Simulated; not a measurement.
# Cr2O8V2, r2SCAN: a self-consistent calculation at fixed positions

Program: an electronic-structure code (development build), plane waves with its own PAW datasets. The cell is strained, with displaced atoms. It was generated, and needn't be a real material.

## Input

Lengths are in Å, energies in eV and positions fractional. Keys for the starting density, mixing and convergence are left out.

```yaml
crystal:
  lattice:
    - [2.74574713, 4.04558986, 0.0012746]
    - [2.73502714, -4.03831782, -0.01703641]
    - [0.0169196, -0.01333393, -5.88541213]
  atoms:
    - { symbol: Cr, position: [0.01916807, 0.03053836, 0.99667218] }
    - { symbol: Cr, position: [0.00423403, 0.00557505, 0.51310853] }
    - { symbol: O, position: [0.23175127, 0.76401533, 0.98659122] }
    - { symbol: O, position: [0.76426663, 0.25674423, 0.46783225] }
    - { symbol: O, position: [0.74677207, 0.20710502, 0.02594967] }
    - { symbol: O, position: [0.24208731, 0.75138078, 0.53189882] }
    - { symbol: O, position: [0.72501805, 0.80611593, 0.74571349] }
    - { symbol: O, position: [0.27396894, 0.23343782, 0.23608509] }
    - { symbol: O, position: [0.77617437, 0.70279297, 0.25211219] }
    - { symbol: O, position: [0.24706658, 0.28583171, 0.75064554] }
    - { symbol: V, position: [0.35002617, 0.64102362, 0.75065233] }
    - { symbol: V, position: [0.63895167, 0.35856084, 0.26686597] }
kpoints:
  mp_grid: { grid: [4, 4, 3], shift: [0.0, 0.5, 0.0] }
magnetization:
  spin_polarized: false
scf:
  occupations: { method: methfessel_paxton, width: 0.065 }
  lower_state_search: "off"
hamiltonian:
  pseudopotentials: { kind: paw }
  xc: r2scan
basis:
  ecutwfc: 500
```

## Result

- Free energy: -17149.5687 eV per cell, -1429.1307 eV per atom (its zero depends on the PAW datasets)
- Energy extrapolated to zero smearing: -17149.5692 eV per cell
- Valence electrons: 102
- k-points at the start of the run: 24
- Spin: not polarised

Electrons near each atom are the smooth valence density's integral over a sphere (radii in Å: Cr 1.40, O 0.95, V 1.40). The spheres may overlap, only waves up to 11 Å⁻¹ are summed, and the values aren't ionic charges.

| Atom | Electrons |
|---|---|
| Cr 1 | 14.18 |
| Cr 2 | 13.79 |
| O 3 | 5.75 |
| O 4 | 6.02 |
| O 5 | 5.74 |
| O 6 | 5.90 |
| O 7 | 5.83 |
| O 8 | 5.87 |
| O 9 | 5.92 |
| O 10 | 5.92 |
| V 11 | 15.91 |
| V 12 | 16.40 |

Long-wave Fourier components of the smooth valence density, as its integral over the cell times exp(-iG·r), in electrons:

| h k l | d, Å | Re | Im |
|---|---|---|---|
| 0 0 1 | 5.885 | -0.62 | 0.88 |
| 1 0 0 | 4.542 | 10.5 | -2.13 |
| 0 1 0 | 4.531 | 10.8 | -2.75 |
| 1 -1 0 | 4.042 | 15.8 | 1.06 |
| 0 1 1 | 3.603 | -14.9 | 1.19 |
| 1 0 1 | 3.600 | 17.9 | -1.56 |
| 1 0 -1 | 3.592 | -17.3 | -3.19 |
| 0 1 -1 | 3.578 | 19.4 | -3.71 |
| 1 -1 -1 | 3.339 | 23.9 | 0.95 |
| 1 -1 1 | 3.325 | -22.9 | 2.41 |
| 0 0 2 | 2.943 | 1.07 | -0.89 |
| 1 1 0 | 2.740 | 32.2 | -0.44 |
| 1 1 1 | 2.490 | -3.42 | 0.25 |
| 1 1 -1 | 2.479 | 0.70 | -1.17 |

This state isn't known to be the ground state.
